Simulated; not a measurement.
# Nd2Cr2As2O2, PBE: a self-consistent calculation at fixed positions

Program: an electronic-structure code (development build), plane waves with its own PAW datasets. The cell is strained, with displaced atoms. It was generated, and needn't be a real material.

## Input

Lengths are in Å, energies in eV and positions fractional. Keys for the starting density, mixing and convergence are left out.

```yaml
crystal:
  lattice:
    - [3.962271, -0.049302, -0.152831]
    - [-0.049302, 3.889349, 0.067132]
    - [-0.341694, 0.150092, 8.820742]
  atoms:
    - { symbol: Nd, position: [0.242651, 0.267241, 0.136568] }
    - { symbol: Nd, position: [0.722337, 0.810111, 0.859795] }
    - { symbol: Cr, position: [0.715208, 0.274352, 0.492521] }
    - { symbol: Cr, position: [0.215922, 0.822442, 0.490112] }
    - { symbol: As, position: [0.225202, 0.225821, 0.653612] }
    - { symbol: As, position: [0.726285, 0.757995, 0.347322] }
    - { symbol: O, position: [0.734107, 0.230517, 0.998931] }
    - { symbol: O, position: [0.274041, 0.753384, 0.044988] }
kpoints:
  mp_grid: { grid: [5, 5, 2], shift: [0.0, 0.0, 0.0] }
magnetization:
  spin_polarized: false
scf:
  occupations: { method: fermi_dirac }
  lower_state_search: "off"
hamiltonian:
  pseudopotentials: { kind: paw }
  xc: pbe
basis:
  ecutwfc: 420
```

## Result

- Free energy: -32268.3585 eV per cell, -4033.5448 eV per atom (its zero depends on the PAW datasets)
- Energy extrapolated to zero smearing: -32267.7696 eV per cell
- Valence electrons: 98
- k-points at the start of the run: 26
- Spin: not polarised

Electrons near each atom are the smooth valence density's integral over a sphere (radii in Å: Nd 1.40, Cr 1.40, As 1.40, O 0.95). The spheres may overlap, only waves up to 11 Å⁻¹ are summed, and the values aren't ionic charges.

| Atom | Electrons |
|---|---|
| Nd 1 | 11.84 |
| Nd 2 | 11.65 |
| Cr 3 | 13.74 |
| Cr 4 | 13.84 |
| As 5 | 14.51 |
| As 6 | 14.59 |
| O 7 | 5.74 |
| O 8 | 5.75 |

Long-wave Fourier components of the smooth valence density, as the integral over the cell of the density times exp(-iG·r), in electrons:

| h k l | d, Å | Re | Im |
|---|---|---|---|
| 0 0 1 | 8.797 | -15.1 | -2.81 |
| 0 0 2 | 4.399 | 20.9 | -0.34 |
| 1 0 0 | 3.953 | -2.38 | -0.10 |
| 0 1 0 | 3.887 | 8.52 | -1.42 |
| 1 0 -1 | 3.713 | -6.25 | -1.68 |
| 0 1 1 | 3.599 | 5.76 | 3.83 |
| 0 1 -1 | 3.513 | -10.4 | -3.39 |
| 1 0 1 | 3.506 | 2.71 | 1.55 |
| 1 0 -2 | 3.059 | 33.4 | 4.54 |
| 0 1 2 | 2.961 | -26.3 | 0.75 |
| 0 0 3 | 2.933 | -2.58 | -6.85 |
| 0 1 -2 | 2.866 | 29.8 | -3.89 |
| 1 0 2 | 2.834 | -32.8 | -3.08 |
| 1 -1 0 | 2.804 | 6.18 | -2.22 |

This state isn't known to be the ground state. Spin polarisation was switched off, and a magnetic state may lie much lower.
